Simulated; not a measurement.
# ScRh3Si, r2SCAN0: a self-consistent calculation at fixed positions

Program: an electronic-structure code (development build), plane waves with its own PAW datasets. The cell is a known structure type with other elements put in, at an estimated volume. It was generated, and needn't be a real material.

## Input

Lengths are in Å, energies in eV and positions fractional. Keys for the starting density, mixing and convergence are left out.

```yaml
crystal:
  lattice:
    - [4.245292, 0.0, 0.0]
    - [0.0, 4.245292, 0.0]
    - [0.0, 0.0, 4.245292]
  atoms:
    - { symbol: Sc, position: [0.0, 0.0, 0.0] }
    - { symbol: Rh, position: [0.0, 0.5, 0.5] }
    - { symbol: Rh, position: [0.5, 0.0, 0.5] }
    - { symbol: Rh, position: [0.5, 0.5, 0.0] }
    - { symbol: Si, position: [0.5, 0.5, 0.5] }
kpoints:
  mp_grid: { grid: [3, 3, 3], shift: [0, 0, 0] }
magnetization:
  spin_polarized: false
scf:
  occupations: { method: fermi_dirac }
hamiltonian:
  pseudopotentials: { kind: paw }
  xc: r2scan0
basis:
  ecutwfc: 500
```

## Result

The hybrid ran on the mesh above. Its free energy and density were then corrected to a 4×4×4 mesh, by adding the change that an r2SCAN run showed between the two meshes.

- Free energy: -22023.1847 eV per cell, -4404.6369 eV per atom (its zero depends on the PAW datasets)
- Valence electrons: 66
- k-points at the start of the run: 4
- Spin: not polarised

Electrons near each atom are the smooth valence density's integral over a sphere (radii in Å: Sc 1.40, Rh 1.40, Si 1.40). The spheres may overlap, only waves up to 11 Å⁻¹ are summed, and the values aren't ionic charges.

| Atom | Electrons |
|---|---|
| Sc 1 | 9.22 |
| Rh 2 | 16.72 |
| Rh 3 | 16.72 |
| Rh 4 | 16.72 |
| Si 5 | 5.98 |

Long-wave Fourier components of the smooth valence density, as its integral over the cell times exp(-iG·r), in electrons:

| h k l | d, Å | Re | Im |
|---|---|---|---|
| 0 0 1 | 4.245 | -7.65 | 0.00 |
| 0 1 0 | 4.245 | -7.65 | 0.00 |
| 1 0 0 | 4.245 | -7.65 | 0.00 |
| 0 1 1 | 3.002 | -3.58 | 0.00 |
| 0 1 -1 | 3.002 | -3.58 | 0.00 |
| 1 0 1 | 3.002 | -3.58 | 0.00 |
| 1 0 -1 | 3.002 | -3.58 | 0.00 |
| 1 1 0 | 3.002 | -3.58 | 0.00 |
| 1 -1 0 | 3.002 | -3.58 | 0.00 |
| 1 1 1 | 2.451 | 30.9 | 0.00 |
| 1 1 -1 | 2.451 | 30.9 | 0.00 |
| 1 -1 1 | 2.451 | 30.9 | 0.00 |
| 1 -1 -1 | 2.451 | 30.9 | 0.00 |
| 0 0 2 | 2.123 | 26.3 | 0.00 |

This state isn't known to be the ground state.
